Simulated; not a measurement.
# Pt6Zn2, a composed functional: a self-consistent calculation at fixed positions

Program: an electronic-structure code (development build), plane waves with its own PAW datasets. The cell is a known structure type with other elements put in, then strained and with its atoms displaced. It was generated, and needn't be a real material.

## Input

Lengths are in Å, energies in eV and positions fractional. Keys for the starting density, mixing and convergence are left out.

```yaml
crystal:
  lattice:
    - [-0.011095, -0.051023, 5.951563]
    - [4.880973, -3.45463, 2.99594]
    - [4.861974, 3.412132, -3.013807]
  atoms:
    - { symbol: Pt, position: [0.474522, 0.035263, 0.452459] }
    - { symbol: Pt, position: [0.011847, 0.993261, 0.491443] }
    - { symbol: Pt, position: [0.425326, 0.544113, 0.952547] }
    - { symbol: Pt, position: [0.062529, 0.470871, 0.010733] }
    - { symbol: Zn, position: [0.507408, 0.003182, 0.983439] }
    - { symbol: Pt, position: [0.541691, 0.483812, 0.503456] }
    - { symbol: Pt, position: [0.94863, 0.527458, 0.487872] }
    - { symbol: Zn, position: [0.988064, 0.016745, 0.010116] }
kpoints:
  mp_grid: { grid: [3, 2, 2], shift: [0, 0, 0] }
magnetization:
  spin_polarized: false
scf:
  occupations: { method: fermi_dirac }
hamiltonian:
  pseudopotentials: { kind: paw }
  xc: { exchange: pbe, correlation: pbe, exx: { coeff: 0.229 } }
basis:
  ecutwfc: 420
```

## Result

The hybrid ran on the mesh above. Its free energy and density were then corrected to a 4×3×3 mesh, by adding the change that a PBE run showed between the two meshes.

- Free energy: -81763.0869 eV per cell, -10220.3859 eV per atom (its zero depends on the PAW datasets)
- Valence electrons: 132
- k-points at the start of the run: 8
- Spin: not polarised

Electrons near each atom are the smooth valence density's integral over a sphere (radii in Å: Pt 1.40, Zn 1.40). The spheres may overlap, only waves up to 11 Å⁻¹ are summed, and the values aren't ionic charges.

| Atom | Electrons |
|---|---|
| Pt 1 | 16.55 |
| Pt 2 | 16.54 |
| Pt 3 | 16.58 |
| Pt 4 | 16.60 |
| Zn 5 | 10.65 |
| Pt 6 | 16.56 |
| Pt 7 | 16.56 |
| Zn 8 | 10.66 |

Long-wave Fourier components of the smooth valence density, as its integral over the cell times exp(-iG·r), in electrons:

| h k l | d, Å | Re | Im |
|---|---|---|---|
| 0 1 0 | 5.607 | -9.12 | -1.57 |
| 0 0 1 | 5.561 | -9.88 | -2.32 |
| 1 0 -1 | 5.087 | -0.55 | -11.8 |
| 1 1 0 | 5.070 | 0.08 | 2.15 |
| 0 1 1 | 4.871 | -9.23 | -5.68 |
| 1 1 -1 | 4.521 | -0.56 | 1.79 |
| 1 0 0 | 4.445 | 0.32 | -5.79 |
| 0 1 -1 | 3.407 | -3.01 | 6.79 |
| 1 2 0 | 3.319 | 0.48 | 4.16 |
| 1 0 -2 | 3.309 | 0.82 | 9.91 |
| 1 -1 -1 | 3.298 | -0.06 | 25.9 |
| 1 1 1 | 3.269 | -1.40 | 14.9 |
| 2 1 -1 | 2.975 | -4.19 | 4.60 |
| 0 2 1 | 2.942 | -5.21 | -0.34 |

This state isn't known to be the ground state.
